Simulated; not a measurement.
# F6MnTi, r2SCAN: a self-consistent calculation at fixed positions

Program: an electronic-structure code (development build), plane waves with its own PAW datasets. The cell is a known structure type with other elements put in, at an estimated volume. It was generated, and needn't be a real material.

## Input

Lengths are in Å, energies in eV and positions fractional. Keys for the starting density, mixing and convergence are left out.

```yaml
crystal:
  lattice:
    - [5.17929882, 0.0, 0.0]
    - [-2.58964992, 4.48541092, 0.0]
    - [-2.58964992, 1.49513731, 4.6069916]
  atoms:
    - { symbol: F, position: [0.421, 0.981, 0.249] }
    - { symbol: F, position: [0.019, 0.191, 0.249] }
    - { symbol: F, position: [0.809, 0.579, 0.249] }
    - { symbol: F, position: [0.579, 0.019, 0.751] }
    - { symbol: F, position: [0.981, 0.809, 0.751] }
    - { symbol: F, position: [0.191, 0.421, 0.751] }
    - { symbol: Mn, position: [0.5, 0.5, 0.5] }
    - { symbol: Ti, position: [0.0, 0.0, 0.0] }
kpoints:
  mp_grid: { grid: [4, 4, 4], shift: [0.0, 0.0, 0.0] }
magnetization:
  spin_polarized: false
scf:
  occupations: { method: fermi_dirac, width: 0.0884 }
  lower_state_search: "off"
hamiltonian:
  pseudopotentials: { kind: paw }
  xc: r2scan
basis:
  ecutwfc: 500
```

## Result

- Free energy: -11269.7877 eV per cell, -1408.7235 eV per atom (its zero depends on the PAW datasets)
- Energy extrapolated to zero smearing: -11269.6719 eV per cell
- Valence electrons: 69
- k-points at the start of the run: 14
- Spin: not polarised

Electrons near each atom are the smooth valence density's integral over a sphere (radii in Å: F 0.96, Mn 1.40, Ti 1.40). The spheres may overlap, only waves up to 11 Å⁻¹ are summed, and the values aren't ionic charges.

| Atom | Electrons |
|---|---|
| F 1 | 6.68 |
| F 2 | 6.68 |
| F 3 | 6.68 |
| F 4 | 6.68 |
| F 5 | 6.68 |
| F 6 | 6.68 |
| Mn 7 | 13.48 |
| Ti 8 | 11.30 |

Long-wave Fourier components of the smooth valence density, as its integral over the cell times exp(-iG·r), in electrons:

| h k l | d, Å | Re | Im |
|---|---|---|---|
| 0 0 1 | 4.607 | -3.03 | 0.00 |
| 0 1 0 | 4.266 | 2.69 | 0.00 |
| 1 0 0 | 4.266 | 2.69 | 0.00 |
| 1 -1 -1 | 4.266 | 2.69 | 0.00 |
| 0 1 1 | 3.762 | 15.4 | 0.00 |
| 1 0 -1 | 3.762 | 15.4 | 0.00 |
| 1 -1 0 | 3.762 | 15.4 | 0.00 |
| 1 0 1 | 2.737 | 19.7 | 0.00 |
| 0 1 -1 | 2.737 | 19.7 | 0.00 |
| 1 -1 -2 | 2.737 | 19.7 | 0.00 |
| 2 -1 -1 | 2.590 | 2.31 | 0.00 |
| 1 -2 -1 | 2.590 | 2.31 | 0.00 |
| 1 1 0 | 2.590 | 2.31 | 0.00 |
| 0 1 2 | 2.353 | -7.61 | 0.00 |

This state isn't known to be the ground state.
